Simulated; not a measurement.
# Co3O3B, r2SCAN: a self-consistent calculation at fixed positions

Program: an electronic-structure code (development build), plane waves with its own PAW datasets. The cell is a known structure type with other elements put in, at an estimated volume. It was generated, and needn't be a real material.

## Input

Lengths are in Å, energies in eV and positions fractional. Keys for the starting density, mixing and convergence are left out.

```yaml
crystal:
  lattice:
    - [2.86016732, 0.0, 0.0]
    - [0.0, 2.89743009, 0.0]
    - [0.0, 0.0, 7.1201371]
  atoms:
    - { symbol: Co, position: [0.0, 0.0, 0.0] }
    - { symbol: Co, position: [0.5, 0.5, 0.267] }
    - { symbol: Co, position: [0.5, 0.5, 0.733] }
    - { symbol: O, position: [0.5, 0.5, 0.0] }
    - { symbol: O, position: [0.0, 0.0, 0.3263] }
    - { symbol: O, position: [0.0, 0.0, 0.6737] }
    - { symbol: B, position: [0.0, 0.0, 0.5] }
kpoints:
  mp_grid: { grid: [6, 6, 3], shift: [0.0, 0.0, 0.0] }
magnetization:
  spin_polarized: false
scf:
  occupations: { method: fermi_dirac }
  lower_state_search: "off"
hamiltonian:
  pseudopotentials: { kind: paw }
  xc: r2scan
basis:
  ecutwfc: 500
```

## Result

- Free energy: -17248.7782 eV per cell, -2464.1112 eV per atom (its zero depends on the PAW datasets)
- Energy extrapolated to zero smearing: -17248.6241 eV per cell
- Valence electrons: 72
- k-points at the start of the run: 32
- Spin: not polarised

Electrons near each atom are the smooth valence density's integral over a sphere (radii in Å: Co 1.39, O 0.95, B 1.15). The spheres may overlap, only waves up to 11 Å⁻¹ are summed, and the values aren't ionic charges.

| Atom | Electrons |
|---|---|
| Co 1 | 16.87 |
| Co 2 | 17.05 |
| Co 3 | 17.05 |
| O 4 | 5.82 |
| O 5 | 6.07 |
| O 6 | 6.07 |
| B 7 | 5.66 |

Long-wave Fourier components of the smooth valence density, as its integral over the cell times exp(-iG·r), in electrons:

| h k l | d, Å | Re | Im |
|---|---|---|---|
| 0 0 1 | 7.120 | 10.5 | 0.00 |
| 0 0 2 | 3.560 | -12.1 | 0.00 |
| 0 1 0 | 2.897 | -7.00 | 0.00 |
| 1 0 0 | 2.860 | -6.97 | 0.00 |
| 0 1 1 | 2.684 | 5.63 | 0.00 |
| 0 1 -1 | 2.684 | 5.63 | 0.00 |
| 1 0 1 | 2.654 | 5.63 | 0.00 |
| 1 0 -1 | 2.654 | 5.63 | 0.00 |
| 0 0 3 | 2.373 | 28.1 | 0.00 |
| 0 1 2 | 2.247 | 24.6 | 0.00 |
| 0 1 -2 | 2.247 | 24.6 | 0.00 |
| 1 0 2 | 2.230 | 24.4 | 0.00 |
| 1 0 -2 | 2.230 | 24.4 | 0.00 |
| 1 1 0 | 2.035 | 39.5 | 0.00 |

This state isn't known to be the ground state.
